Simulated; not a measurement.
# NiHoN2, PBE: a self-consistent calculation at fixed positions

Program: an electronic-structure code (development build), plane waves with its own PAW datasets. The cell is a known structure type with other elements put in, then strained and with its atoms displaced. It was generated, and needn't be a real material.

## Input

Lengths are in Å, energies in eV and positions fractional. Keys for the starting density, mixing and convergence are left out.

```yaml
crystal:
  lattice:
    - [-3.452398, 0.006879, 0.041355]
    - [-0.030857, -2.20479, 3.000904]
    - [-0.039599, 2.239915, 3.027104]
  atoms:
    - { symbol: Ni, position: [0.515533, 0.631262, 0.624797] }
    - { symbol: Ho, position: [0.027884, 0.01134, 0.98298] }
    - { symbol: "N", position: [0.468892, 0.149027, 0.4545] }
    - { symbol: "N", position: [0.513064, 0.451067, 0.167373] }
kpoints:
  mp_grid: { grid: [5, 5, 5], shift: [0.5, 0.0, 0.0] }
magnetization:
  spin_polarized: false
scf:
  occupations: { method: fermi_dirac }
  lower_state_search: "off"
hamiltonian:
  pseudopotentials: { kind: paw }
  xc: pbe
basis:
  ecutwfc: 420
```

## Result

- Free energy: -17925.7214 eV per cell, -4481.4303 eV per atom (its zero depends on the PAW datasets)
- Energy extrapolated to zero smearing: -17925.4066 eV per cell
- Valence electrons: 49
- k-points at the start of the run: 63
- Spin: not polarised

Electrons near each atom are the smooth valence density's integral over a sphere (radii in Å: Ni 1.38, Ho 1.40, N 1.02). The spheres may overlap, only waves up to 11 Å⁻¹ are summed, and the values aren't ionic charges.

| Atom | Electrons |
|---|---|
| Ni 1 | 18.40 |
| Ho 2 | 19.12 |
| N 3 | 5.36 |
| N 4 | 5.31 |

Long-wave Fourier components of the smooth valence density, as its integral over the cell times exp(-iG·r), in electrons:

| h k l | d, Å | Re | Im |
|---|---|---|---|
| 0 0 1 | 3.597 | 2.97 | 7.78 |
| 0 1 0 | 3.557 | 3.79 | 5.65 |
| 1 0 0 | 3.452 | -6.87 | -1.63 |
| 0 1 1 | 3.013 | 8.00 | -8.92 |
| 1 0 1 | 2.512 | 21.0 | -6.53 |
| 1 1 0 | 2.491 | 19.5 | -10.3 |
| 1 0 -1 | 2.469 | 21.8 | 2.06 |
| 1 -1 0 | 2.464 | 22.1 | 3.39 |
| 1 1 1 | 2.297 | 16.4 | 7.06 |
| 1 -1 -1 | 2.244 | 13.3 | -10.4 |
| 0 1 -1 | 2.222 | 20.1 | -2.47 |
| 1 -1 1 | 1.872 | -0.58 | 0.59 |
| 1 1 -1 | 1.865 | 0.01 | -1.39 |
| 0 1 2 | 1.839 | 17.5 | 8.90 |

This state isn't known to be the ground state.
